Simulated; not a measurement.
# F4V2Ge2CeAg2, a composed functional: a self-consistent calculation at fixed positions

Program: an electronic-structure code (development build), plane waves with its own PAW datasets. The cell is a stack of two films. It was generated, and needn't be a real material.

## Input

Lengths are in Å, energies in eV and positions fractional. Keys for the starting density, mixing and convergence are left out.

```yaml
crystal:
  lattice:
    - [4.483278, 0.049895, -0.092743]
    - [-0.049895, -4.658406, 0.014261]
    - [-0.184301, -0.028339, 8.961732]
  atoms:
    - { symbol: F, position: [0.175537, 0.688907, 0.112234] }
    - { symbol: F, position: [0.618231, 0.504476, 0.294177] }
    - { symbol: F, position: [0.534074, 0.038899, 0.109393] }
    - { symbol: F, position: [0.003984, 0.125442, 0.303044] }
    - { symbol: V, position: [0.894286, 0.366423, 0.105082] }
    - { symbol: V, position: [0.298685, 0.813629, 0.29954] }
    - { symbol: Ge, position: [0.905773, 0.894972, 0.931387] }
    - { symbol: Ge, position: [0.968104, 0.990928, 0.654818] }
    - { symbol: Ce, position: [0.448847, 0.408023, 0.810106] }
    - { symbol: Ag, position: [0.488786, 0.886237, 0.552625] }
    - { symbol: Ag, position: [0.876584, 0.376456, 0.516073] }
kpoints:
  mp_grid: { grid: [4, 4, 2], shift: [0.0, 0.5, 0.5] }
magnetization:
  spin_polarized: false
scf:
  occupations: { method: cold, width: 0.1365 }
  lower_state_search: "off"
hamiltonian:
  pseudopotentials: { kind: paw }
  xc: { exchange: r2scan, correlation: pbesol }
basis:
  ecutwfc: 500
```

## Result

- Free energy: -39525.8371 eV per cell, -3593.2579 eV per atom (its zero depends on the PAW datasets)
- Energy extrapolated to zero smearing: -39525.8343 eV per cell
- Valence electrons: 132
- k-points at the start of the run: 16
- Spin: not polarised

Electrons near each atom are the smooth valence density's integral over a sphere (radii in Å: F 0.96, V 1.40, Ge 1.40, Ce 1.40, Ag 1.40). The spheres may overlap, only waves up to 11 Å⁻¹ are summed, and the values aren't ionic charges.

| Atom | Electrons |
|---|---|
| F 1 | 6.85 |
| F 2 | 6.75 |
| F 3 | 6.71 |
| F 4 | 6.77 |
| V 5 | 12.01 |
| V 6 | 12.40 |
| Ge 7 | 12.90 |
| Ge 8 | 13.40 |
| Ce 9 | 9.22 |
| Ag 10 | 18.37 |
| Ag 11 | 18.20 |

Long-wave Fourier components of the smooth valence density, as its integral over the cell times exp(-iG·r), in electrons:

| h k l | d, Å | Re | Im |
|---|---|---|---|
| 0 0 1 | 8.956 | -14.3 | -6.73 |
| 0 1 0 | 4.657 | 14.4 | 4.73 |
| 1 0 0 | 4.480 | 12.9 | 12.9 |
| 0 0 2 | 4.478 | 11.8 | -18.7 |
| 0 1 1 | 4.141 | -2.83 | 11.7 |
| 0 1 -1 | 4.123 | -4.56 | -8.59 |
| 1 0 -1 | 4.074 | 14.4 | -4.21 |
| 1 0 1 | 3.942 | -0.13 | -0.02 |
| 1 -1 0 | 3.264 | -19.3 | 7.77 |
| 0 1 2 | 3.237 | -2.19 | -7.78 |
| 1 0 -2 | 3.234 | 2.20 | 20.8 |
| 0 1 -2 | 3.219 | 4.85 | 5.79 |
| 1 1 0 | 3.194 | 18.9 | -22.2 |
| 1 0 2 | 3.104 | 10.2 | 12.8 |

This state isn't known to be the ground state.
